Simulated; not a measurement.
# Hg3YbB2, a composed functional: a self-consistent calculation at fixed positions

Program: an electronic-structure code (development build), plane waves with its own PAW datasets. The cell is a known structure type with other elements put in, at an estimated volume. It was generated, and needn't be a real material.

## Input

Lengths are in Å, energies in eV and positions fractional. Keys for the starting density, mixing and convergence are left out.

```yaml
crystal:
  lattice:
    - [5.943027, 0.0, 0.0]
    - [-2.971514, 5.146816, 0.0]
    - [0.0, 0.0, 3.60039]
  atoms:
    - { symbol: Hg, position: [0.5, 0.0, 0.5] }
    - { symbol: Hg, position: [0.5, 0.5, 0.5] }
    - { symbol: Hg, position: [0.0, 0.5, 0.5] }
    - { symbol: Yb, position: [0.0, 0.0, 0.0] }
    - { symbol: B, position: [0.3333, 0.6667, 0.0] }
    - { symbol: B, position: [0.6666, 0.3333, 0.0] }
kpoints:
  mp_grid: { grid: [2, 2, 3], shift: [0, 0, 0] }
magnetization:
  spin_polarized: false
scf:
  occupations: { method: fermi_dirac }
hamiltonian:
  pseudopotentials: { kind: paw }
  xc:
    exchange: pbe
    correlation: pbe
    exx: { coeff: 0.326, omega: 0.313 }
basis:
  ecutwfc: 420
```

## Result

The hybrid ran on the mesh above. Its free energy and density were then corrected to a 4×4×5 mesh, by adding the change that a PBE run showed between the two meshes.

- Free energy: -55553.9501 eV per cell, -9258.9917 eV per atom (its zero depends on the PAW datasets)
- Valence electrons: 90
- k-points at the start of the run: 6
- Spin: not polarised

Electrons near each atom are the smooth valence density's integral over a sphere (radii in Å: Hg 1.40, Yb 1.40, B 1.15). The spheres may overlap, only waves up to 11 Å⁻¹ are summed, and the values aren't ionic charges.

| Atom | Electrons |
|---|---|
| Hg 1 | 18.75 |
| Hg 2 | 18.75 |
| Hg 3 | 18.75 |
| Yb 4 | 22.04 |
| B 5 | 2.42 |
| B 6 | 2.42 |

Long-wave Fourier components of the smooth valence density, as its integral over the cell times exp(-iG·r), in electrons:

| h k l | d, Å | Re | Im |
|---|---|---|---|
| 0 1 0 | 5.147 | 1.47 | 0.00 |
| 1 0 0 | 5.147 | 1.47 | 0.00 |
| 1 -1 0 | 5.147 | 1.47 | 0.00 |
| 0 0 1 | 3.600 | -21.2 | 0.00 |
| 1 1 0 | 2.971 | 6.49 | 0.00 |
| 1 -2 0 | 2.971 | 6.49 | 0.00 |
| 2 -1 0 | 2.971 | 6.49 | 0.00 |
| 0 1 1 | 2.950 | 27.5 | 0.00 |
| 0 1 -1 | 2.950 | 27.5 | 0.00 |
| 1 0 1 | 2.950 | 27.5 | 0.00 |
| 1 0 -1 | 2.950 | 27.5 | 0.00 |
| 1 -1 1 | 2.950 | 27.5 | 0.00 |
| 1 -1 -1 | 2.950 | 27.5 | 0.00 |
| 0 2 0 | 2.573 | 46.4 | 0.00 |

This state isn't known to be the ground state.
